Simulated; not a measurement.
# TeO2S2, a composed functional: a self-consistent calculation at fixed positions

Program: an electronic-structure code (development build), plane waves with its own PAW datasets. The cell is a known structure type with other elements put in, then strained and with its atoms displaced. It was generated, and needn't be a real material.

## Input

Lengths are in Å, energies in eV and positions fractional. Keys for the starting density, mixing and convergence are left out.

```yaml
crystal:
  lattice:
    - [-0.087789, 3.591638, -0.03045]
    - [3.598877, -0.087789, -0.045639]
    - [1.827747, 1.800097, -5.638822]
  atoms:
    - { symbol: Te, position: [0.007302, 0.964422, 0.004026] }
    - { symbol: O, position: [0.253998, 0.758809, 0.507742] }
    - { symbol: O, position: [0.758665, 0.274438, 0.483703] }
    - { symbol: S, position: [0.319522, 0.341699, 0.33268] }
    - { symbol: S, position: [0.688657, 0.663957, 0.667361] }
kpoints:
  mp_grid: { grid: [5, 5, 3], shift: [0.0, 0.5, 0.0] }
magnetization:
  spin_polarized: false
scf:
  occupations: { method: fermi_dirac, width: 0.0121 }
  lower_state_search: "off"
hamiltonian:
  pseudopotentials: { kind: paw }
  xc: { exchange: { pbe: 0.13, rpbe: 0.87 }, correlation: pbe }
basis:
  ecutwfc: 420
```

## Result

- Free energy: -9926.4327 eV per cell, -1985.2865 eV per atom (its zero depends on the PAW datasets)
- Energy extrapolated to zero smearing: -9926.4322 eV per cell
- Valence electrons: 40
- k-points at the start of the run: 38
- Spin: not polarised

Electrons near each atom are the smooth valence density's integral over a sphere (radii in Å: Te 1.40, O 0.95, S 1.32). The spheres may overlap, only waves up to 11 Å⁻¹ are summed, and the values aren't ionic charges.

| Atom | Electrons |
|---|---|
| Te 1 | 13.94 |
| O 2 | 5.58 |
| O 3 | 5.58 |
| S 4 | 5.30 |
| S 5 | 5.24 |

Long-wave Fourier components of the smooth valence density, as its integral over the cell times exp(-iG·r), in electrons:

| h k l | d, Å | Re | Im |
|---|---|---|---|
| 0 0 1 | 5.599 | -1.98 | -0.62 |
| 0 1 1 | 3.449 | 7.11 | 2.12 |
| 1 0 1 | 3.435 | 7.32 | -0.66 |
| 1 0 0 | 3.399 | 8.01 | -0.41 |
| 0 1 0 | 3.397 | 6.46 | 2.39 |
| 0 0 2 | 2.799 | 14.6 | -0.01 |
| 0 1 2 | 2.624 | 12.6 | 1.29 |
| 1 0 2 | 2.610 | 10.7 | -0.89 |
| 1 -1 0 | 2.604 | 3.74 | -2.70 |
| 1 0 -1 | 2.564 | 10.9 | -0.22 |
| 0 1 -1 | 2.556 | 12.1 | 1.76 |
| 1 1 1 | 2.479 | 3.48 | 1.91 |
| 1 -1 -1 | 2.367 | 12.6 | -1.50 |
| 1 -1 1 | 2.356 | 13.1 | -1.50 |

This state isn't known to be the ground state.
